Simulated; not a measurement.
# VK3O8C, r2SCAN: a self-consistent calculation at fixed positions

Program: an electronic-structure code (development build), plane waves with its own PAW datasets. The cell is strained, with displaced atoms. It was generated, and needn't be a real material.

## Input

Lengths are in Å, energies in eV and positions fractional. Keys for the starting density, mixing and convergence are left out.

```yaml
crystal:
  lattice:
    - [4.52410747, 4.75305443, -0.02504899]
    - [4.52629985, -4.75517677, 0.04175969]
    - [3.04980215, 0.03308047, -4.77623298]
  atoms:
    - { symbol: V, position: [0.410583, 0.44411353, 0.78353145] }
    - { symbol: K, position: [0.01188914, 0.00098372, 0.70080089] }
    - { symbol: K, position: [0.759571, 0.34419403, 0.13892333] }
    - { symbol: K, position: [0.33160866, 0.78817452, 0.15660705] }
    - { symbol: O, position: [0.31699497, 0.30507824, 0.13482369] }
    - { symbol: O, position: [0.64390212, 0.67552843, 0.72430314] }
    - { symbol: O, position: [0.64360822, 0.64641437, 0.36769388] }
    - { symbol: O, position: [0.9252259, 0.90728996, 0.32785581] }
    - { symbol: O, position: [0.43475952, 0.15590178, 0.71972058] }
    - { symbol: O, position: [0.15400301, 0.43942349, 0.70750833] }
    - { symbol: O, position: [0.6443797, 0.23686315, 0.7284157] }
    - { symbol: O, position: [0.2038673, 0.63460486, 0.74684275] }
    - { symbol: C, position: [0.77064558, 0.76300677, 0.42054135] }
kpoints:
  mp_grid: { grid: [3, 3, 4], shift: [0.5, 0.0, 0.5] }
magnetization:
  spin_polarized: false
scf:
  occupations: { method: gaussian, width: 0.0108 }
  lower_state_search: "off"
hamiltonian:
  pseudopotentials: { kind: paw }
  xc: r2scan
basis:
  ecutwfc: 500
```

## Result

- Free energy: -12345.6879 eV per cell, -949.6683 eV per atom (its zero depends on the PAW datasets)
- Energy extrapolated to zero smearing: -12345.6879 eV per cell
- Valence electrons: 92
- k-points at the start of the run: 18
- Spin: not polarised

Electrons near each atom are the smooth valence density's integral over a sphere (radii in Å: V 1.40, K 1.40, O 0.95, C 1.06). The spheres may overlap, only waves up to 11 Å⁻¹ are summed, and the values aren't ionic charges.

| Atom | Electrons |
|---|---|
| V 1 | 13.74 |
| K 2 | 7.82 |
| K 3 | 7.84 |
| K 4 | 7.85 |
| O 5 | 5.65 |
| O 6 | 5.83 |
| O 7 | 5.99 |
| O 8 | 6.14 |
| O 9 | 5.65 |
| O 10 | 5.77 |
| O 11 | 5.64 |
| O 12 | 5.77 |
| C 13 | 6.01 |

Long-wave Fourier components of the smooth valence density, as the integral over the cell of the density times exp(-iG·r), in electrons:

| h k l | d, Å | Re | Im |
|---|---|---|---|
| 0 1 0 | 5.977 | -13.7 | -0.53 |
| 1 0 0 | 5.931 | -13.0 | -3.89 |
| 1 0 1 | 4.870 | 5.87 | -16.3 |
| 0 1 1 | 4.825 | 4.94 | -18.8 |
| 0 0 1 | 4.782 | -0.93 | 18.0 |
| 1 -1 0 | 4.754 | 17.5 | -0.69 |
| 1 1 1 | 4.322 | -12.9 | 1.70 |
| 1 1 0 | 3.818 | 12.0 | 11.0 |
| 1 -1 1 | 3.395 | -13.2 | 3.42 |
| 1 -1 -1 | 3.348 | -6.45 | -4.59 |
| 2 0 1 | 3.204 | 6.24 | 21.8 |
| 0 2 1 | 3.192 | 9.25 | 22.6 |
| 0 1 -1 | 3.154 | -13.3 | 0.01 |
| 1 0 -1 | 3.128 | -14.6 | -1.47 |

This state isn't known to be the ground state.
